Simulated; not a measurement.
# Pb2Bi2O4Cl2, LDA: a self-consistent calculation at fixed positions

Program: an electronic-structure code (development build), plane waves with its own PAW datasets. The cell is a known structure type with other elements put in, at an estimated volume. It was generated, and needn't be a real material.

## Input

Lengths are in Å, energies in eV and positions fractional. Keys for the starting density, mixing and convergence are left out.

```yaml
crystal:
  lattice:
    - [5.655394, 0.0, 0.0]
    - [2.827697, -6.179752, 0.0]
    - [0.0, 0.0, -5.498945]
  atoms:
    - { symbol: Pb, position: [0.3812, 0.2376, 0.75] }
    - { symbol: Pb, position: [0.6188, 0.7624, 0.25] }
    - { symbol: Bi, position: [0.0795, 0.841, 0.75] }
    - { symbol: Bi, position: [0.9205, 0.159, 0.25] }
    - { symbol: O, position: [0.2183, 0.0, 0.0] }
    - { symbol: O, position: [0.7817, 0.0, 0.5] }
    - { symbol: O, position: [0.7817, 0.0, 0.0] }
    - { symbol: O, position: [0.2183, 0.0, 0.5] }
    - { symbol: Cl, position: [0.7458, 0.5084, 0.75] }
    - { symbol: Cl, position: [0.2542, 0.4916, 0.25] }
kpoints:
  mp_grid: { grid: [4, 3, 4], shift: [0.0, 0.0, 0.5] }
magnetization:
  spin_polarized: false
scf:
  occupations: { method: fermi_dirac }
  lower_state_search: "off"
hamiltonian:
  pseudopotentials: { kind: paw }
  xc: lda
basis:
  ecutwfc: 420
```

## Result

- Free energy: -51687.3512 eV per cell, -5168.7351 eV per atom (its zero depends on the PAW datasets)
- Energy extrapolated to zero smearing: -51687.3512 eV per cell
- Valence electrons: 96
- k-points at the start of the run: 14
- Spin: not polarised

Electrons near each atom are the smooth valence density's integral over a sphere (radii in Å: Pb 1.40, Bi 1.40, O 0.95, Cl 1.28). The spheres may overlap, only waves up to 11 Å⁻¹ are summed, and the values aren't ionic charges.

| Atom | Electrons |
|---|---|
| Pb 1 | 11.78 |
| Pb 2 | 11.78 |
| Bi 3 | 13.12 |
| Bi 4 | 13.12 |
| O 5 | 5.70 |
| O 6 | 5.70 |
| O 7 | 5.70 |
| O 8 | 5.70 |
| Cl 9 | 6.14 |
| Cl 10 | 6.14 |

Long-wave Fourier components of the smooth valence density, as its integral over the cell times exp(-iG·r), in electrons:

| h k l | d, Å | Re | Im |
|---|---|---|---|
| 0 1 0 | 6.180 | 25.8 | 0.00 |
| 1 0 0 | 5.143 | 8.42 | 0.00 |
| 1 1 0 | 5.143 | 8.42 | 0.00 |
| 0 1 1 | 4.108 | 1.40 | 0.00 |
| 0 1 -1 | 4.108 | -1.40 | 0.00 |
| 1 0 1 | 3.756 | 12.4 | 0.00 |
| 1 0 -1 | 3.756 | -12.4 | 0.00 |
| 1 1 1 | 3.756 | -12.4 | 0.00 |
| 1 1 -1 | 3.756 | 12.4 | 0.00 |
| 1 2 0 | 3.330 | 15.6 | 0.00 |
| 1 -1 0 | 3.330 | 15.6 | 0.00 |
| 0 2 0 | 3.090 | 3.57 | 0.00 |
| 1 2 1 | 2.848 | -32.3 | 0.00 |
| 1 2 -1 | 2.848 | 32.3 | 0.00 |

This state isn't known to be the ground state.
